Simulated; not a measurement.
# Li3SbIr2Sn4, a composed functional: a self-consistent calculation at fixed positions

Program: an electronic-structure code (development build), plane waves with its own PAW datasets. The cell is a stack of two films. It was generated, and needn't be a real material.

## Input

Lengths are in Å, energies in eV and positions fractional. Keys for the starting density, mixing and convergence are left out.

```yaml
crystal:
  lattice:
    - [4.70545, -0.001999, -0.029843]
    - [2.350994, 4.093577, -0.008962]
    - [-0.074428, 0.017162, 11.626429]
  atoms:
    - { symbol: Li, position: [0.271341, 0.742187, 0.214216] }
    - { symbol: Li, position: [0.949369, 0.420991, 0.147223] }
    - { symbol: Li, position: [0.603969, 0.094857, 0.288673] }
    - { symbol: Sb, position: [0.621221, 0.080109, 0.044084] }
    - { symbol: Ir, position: [0.694669, 0.177699, 0.513065], spin: 1.0 }
    - { symbol: Ir, position: [0.995899, 0.492757, 0.837025], spin: 1.0 }
    - { symbol: Sn, position: [0.023397, 0.49258, 0.581957] }
    - { symbol: Sn, position: [0.398106, 0.823581, 0.896752] }
    - { symbol: Sn, position: [0.375285, 0.840324, 0.431503] }
    - { symbol: Sn, position: [0.667853, 0.180134, 0.742698] }
kpoints:
  mp_grid: { grid: [5, 5, 2], shift: [0.0, 0.5, 0.0] }
magnetization:
  spin_polarized: true
scf:
  occupations: { method: fermi_dirac }
hamiltonian:
  pseudopotentials: { kind: paw }
  xc: { exchange: r2scan, correlation: pbe }
basis:
  ecutwfc: 500
```

## Result

- Free energy: -55160.8472 eV per cell, -5516.0847 eV per atom (its zero depends on the PAW datasets)
- Energy extrapolated to zero smearing: -55160.7829 eV per cell
- Valence electrons: 114
- k-points at the start of the run: 26
- Spin: collinear, with every site's spin moment under 0.01 μB

Electrons near each atom are the smooth valence density's integral over a sphere (radii in Å: Li 1.40, Sb 1.40, Ir 1.40, Sn 1.40). The spheres may overlap, only waves up to 11 Å⁻¹ are summed, and the values aren't ionic charges.

| Atom | Electrons |
|---|---|
| Li 1 | 2.58 |
| Li 2 | 2.52 |
| Li 3 | 2.74 |
| Sb 4 | 13.17 |
| Ir 5 | 15.96 |
| Ir 6 | 15.92 |
| Sn 7 | 12.15 |
| Sn 8 | 12.35 |
| Sn 9 | 12.22 |
| Sn 10 | 12.18 |

Long-wave Fourier components of the smooth valence density, as its integral over the cell times exp(-iG·r), in electrons:

| h k l | d, Å | Re | Im |
|---|---|---|---|
| 0 0 1 | 11.626 | -6.09 | 26.1 |
| 0 0 2 | 5.813 | 18.7 | 10.8 |
| 0 1 0 | 4.095 | 6.63 | -9.44 |
| 1 0 0 | 4.081 | -9.92 | 13.9 |
| 1 1 0 | 4.078 | -7.43 | 8.42 |
| 0 0 3 | 3.875 | -24.0 | -2.04 |
| 1 0 -1 | 3.866 | 3.19 | -12.9 |
| 0 1 1 | 3.866 | 10.1 | -6.89 |
| 1 1 -1 | 3.860 | -7.28 | 6.97 |
| 0 1 -1 | 3.858 | -4.62 | 19.2 |
| 1 1 1 | 3.837 | -13.7 | -9.08 |
| 1 0 1 | 3.836 | -10.1 | 8.62 |
| 1 0 -2 | 3.360 | -24.5 | 9.49 |
| 1 1 -2 | 3.354 | -19.7 | -0.50 |

This state isn't known to be the ground state.
